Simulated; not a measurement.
# Cs2Cu4Ag6, r2SCAN: a self-consistent calculation at fixed positions

Program: an electronic-structure code (development build), plane waves with its own PAW datasets. The cell is a known structure type with other elements put in, then strained and with its atoms displaced. It was generated, and needn't be a real material.

## Input

Lengths are in Å, energies in eV and positions fractional. Keys for the starting density, mixing and convergence are left out.

```yaml
crystal:
  lattice:
    - [4.718755, 5.866786, -0.035733]
    - [4.761453, -5.90092, 0.009035]
    - [0.015722, 0.021076, -5.558396]
  atoms:
    - { symbol: Cs, position: [0.670462, 0.334981, 0.742135] }
    - { symbol: Cs, position: [0.306387, 0.712132, 0.232328] }
    - { symbol: Cu, position: [0.82621, 0.847641, 0.990914] }
    - { symbol: Cu, position: [0.161632, 0.168094, 0.509] }
    - { symbol: Cu, position: [0.156675, 0.162844, 0.995988] }
    - { symbol: Cu, position: [0.852964, 0.830804, 0.460707] }
    - { symbol: Ag, position: [0.142156, 0.891494, 0.761904] }
    - { symbol: Ag, position: [0.900258, 0.113441, 0.270697] }
    - { symbol: Ag, position: [0.581086, 0.822683, 0.760704] }
    - { symbol: Ag, position: [0.386836, 0.14368, 0.27671] }
    - { symbol: Ag, position: [0.818537, 0.598528, 0.246119] }
    - { symbol: Ag, position: [0.161012, 0.433639, 0.73324] }
kpoints:
  mp_grid: { grid: [3, 3, 3], shift: [0.0, 0.0, 0.0] }
magnetization:
  spin_polarized: false
scf:
  occupations: { method: cold, width: 0.0461 }
  lower_state_search: "off"
hamiltonian:
  pseudopotentials: { kind: paw }
  xc: r2scan
basis:
  ecutwfc: 500
```

## Result

- Free energy: -83511.8371 eV per cell, -6959.3198 eV per atom (its zero depends on the PAW datasets)
- Energy extrapolated to zero smearing: -83511.8359 eV per cell
- Valence electrons: 208
- k-points at the start of the run: 14
- Spin: not polarised

Electrons near each atom are the smooth valence density's integral over a sphere (radii in Å: Cs 1.40, Cu 1.40, Ag 1.40). The spheres may overlap, only waves up to 11 Å⁻¹ are summed, and the values aren't ionic charges.

| Atom | Electrons |
|---|---|
| Cs 1 | 6.69 |
| Cs 2 | 6.69 |
| Cu 3 | 18.76 |
| Cu 4 | 18.97 |
| Cu 5 | 18.65 |
| Cu 6 | 18.93 |
| Ag 7 | 18.12 |
| Ag 8 | 18.23 |
| Ag 9 | 18.13 |
| Ag 10 | 18.26 |
| Ag 11 | 18.33 |
| Ag 12 | 18.07 |

Long-wave Fourier components of the smooth valence density, as its integral over the cell times exp(-iG·r), in electrons:

| h k l | d, Å | Re | Im |
|---|---|---|---|
| 0 1 0 | 7.409 | 47.4 | 4.89 |
| 1 0 0 | 7.356 | 46.1 | -5.64 |
| 1 -1 0 | 5.884 | 67.6 | -0.94 |
| 0 0 1 | 5.558 | -3.03 | -1.56 |
| 1 1 0 | 4.740 | -43.5 | -10.3 |
| 1 0 1 | 4.454 | 22.7 | -1.77 |
| 0 1 -1 | 4.447 | 18.7 | 12.4 |
| 0 1 1 | 4.445 | -15.4 | 0.52 |
| 1 0 -1 | 4.415 | -27.2 | 8.21 |
| 1 -1 1 | 4.056 | -23.9 | -5.07 |
| 1 -1 -1 | 4.025 | 23.8 | 11.9 |
| 0 2 0 | 3.704 | -27.7 | -3.22 |
| 2 0 0 | 3.678 | -36.6 | -1.86 |
| 1 -2 0 | 3.634 | 33.2 | -0.77 |

This state isn't known to be the ground state.
